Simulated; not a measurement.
# ReH5, r2SCAN: a self-consistent calculation at fixed positions

Program: an electronic-structure code (development build), plane waves with its own PAW datasets. The system is an isolated atom, molecule or cluster in a periodic box.

## Input

Lengths are in Å, energies in eV and positions fractional. Keys for the starting density, mixing and convergence are left out.

```yaml
crystal:
  lattice:
    - [12.345913, 0.0, 0.0]
    - [0.0, 12.345913, 0.0]
    - [0.0, 0.0, 12.345913]
  atoms:
    - { symbol: Re, position: [0.5, 0.5, 0.5] }
    - { symbol: H, position: [0.643968355, 0.5, 0.5] }
    - { symbol: H, position: [0.428015823, 0.624680253, 0.5] }
    - { symbol: H, position: [0.428015823, 0.375319747, 0.5] }
    - { symbol: H, position: [0.5, 0.5, 0.643968355] }
    - { symbol: H, position: [0.5, 0.5, 0.356031645] }
kpoints:
  mp_grid: { grid: [1, 1, 1], shift: [0.0, 0.0, 0.0] }
magnetization:
  spin_polarized: false
scf:
  occupations: { method: gaussian, width: 0.1724 }
  lower_state_search: "off"
hamiltonian:
  pseudopotentials: { kind: paw }
  xc: r2scan
basis:
  ecutwfc: 500
```

## Result

- Free energy: -10952.7328 eV per cell, -1825.4555 eV per atom (its zero depends on the PAW datasets)
- Energy extrapolated to zero smearing: -10952.6289 eV per cell
- Valence electrons: 20
- k-points at the start of the run: 1
- Spin: not polarised

Electrons near each atom are the smooth valence density's integral over a sphere (radii in Å: Re 1.40, H 0.66). The spheres may overlap, only waves up to 11 Å⁻¹ are summed, and the values aren't ionic charges.

| Atom | Electrons |
|---|---|
| Re 1 | 13.38 |
| H 2 | 0.63 |
| H 3 | 0.63 |
| H 4 | 0.63 |
| H 5 | 0.67 |
| H 6 | 0.67 |

Long-wave Fourier components of the smooth valence density, as its integral over the cell times exp(-iG·r), in electrons:

| h k l | d, Å | Re | Im |
|---|---|---|---|
| 0 0 1 | 12.346 | -18.3 | 0.00 |
| 0 1 0 | 12.346 | -18.7 | 0.00 |
| 1 0 0 | 12.346 | -18.7 | -0.09 |
| 0 1 1 | 8.730 | 17.1 | 0.00 |
| 0 1 -1 | 8.730 | 17.1 | 0.00 |
| 1 0 1 | 8.730 | 17.1 | 0.09 |
| 1 0 -1 | 8.730 | 17.1 | 0.09 |
| 1 1 0 | 8.730 | 17.6 | -0.17 |
| 1 -1 0 | 8.730 | 17.6 | -0.17 |
| 1 1 1 | 7.128 | -16.1 | 0.16 |
| 1 1 -1 | 7.128 | -16.1 | 0.16 |
| 1 -1 1 | 7.128 | -16.1 | 0.16 |
| 1 -1 -1 | 7.128 | -16.1 | 0.16 |
| 0 0 2 | 6.173 | 14.5 | 0.00 |

This state isn't known to be the ground state.
